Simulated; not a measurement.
# Ga2S, HSE06: a self-consistent calculation at fixed positions

Program: an electronic-structure code (development build), plane waves with its own PAW datasets. The cell is a known structure type with other elements put in, at an estimated volume. It was generated, and needn't be a real material.

## Input

Lengths are in Å, energies in eV and positions fractional. Keys for the starting density, mixing and convergence are left out.

```yaml
crystal:
  lattice:
    - [4.037385, 0.0, 0.0]
    - [-2.018693, 3.496479, 0.0]
    - [0.0, 0.0, 3.9359]
  atoms:
    - { symbol: Ga, position: [0.3333, 0.6667, 0.5] }
    - { symbol: Ga, position: [0.6666, 0.3333, 0.5] }
    - { symbol: S, position: [0.0, 0.0, 0.0] }
kpoints:
  mp_grid: { grid: [3, 3, 3], shift: [0, 0, 0] }
magnetization:
  spin_polarized: false
scf:
  occupations: { method: fermi_dirac, width: 0.0196 }
hamiltonian:
  pseudopotentials: { kind: paw }
  xc: hse06
basis:
  ecutwfc: 420
```

## Result

The hybrid ran on the mesh above. Its free energy and density were then corrected to a 5×5×5 mesh, by adding the change that a PBE run showed between the two meshes.

- Free energy: -8468.5089 eV per cell, -2822.8363 eV per atom (its zero depends on the PAW datasets)
- Valence electrons: 32
- k-points at the start of the run: 8
- Spin: not polarised

Electrons near each atom are the smooth valence density's integral over a sphere (radii in Å: Ga 1.40, S 1.32). The spheres may overlap, only waves up to 11 Å⁻¹ are summed, and the values aren't ionic charges.

| Atom | Electrons |
|---|---|
| Ga 1 | 12.05 |
| Ga 2 | 12.05 |
| S 3 | 5.16 |

Long-wave Fourier components of the smooth valence density, as its integral over the cell times exp(-iG·r), in electrons:

| h k l | d, Å | Re | Im |
|---|---|---|---|
| 0 0 1 | 3.936 | -16.8 | 0.00 |
| 0 1 0 | 3.497 | -6.43 | 0.00 |
| 1 -1 0 | 3.497 | -6.43 | 0.00 |
| 1 0 0 | 3.497 | -6.43 | 0.00 |
| 0 1 1 | 2.614 | 10.3 | 0.00 |
| 0 1 -1 | 2.614 | 10.3 | 0.00 |
| 1 0 1 | 2.614 | 10.3 | 0.00 |
| 1 0 -1 | 2.614 | 10.3 | 0.00 |
| 1 -1 1 | 2.614 | 10.3 | 0.00 |
| 1 -1 -1 | 2.614 | 10.3 | 0.00 |
| 1 1 0 | 2.019 | 14.7 | 0.00 |
| 1 -2 0 | 2.019 | 14.7 | 0.00 |
| 2 -1 0 | 2.019 | 14.7 | 0.01 |
| 0 0 2 | 1.968 | 14.7 | 0.00 |

This state isn't known to be the ground state.
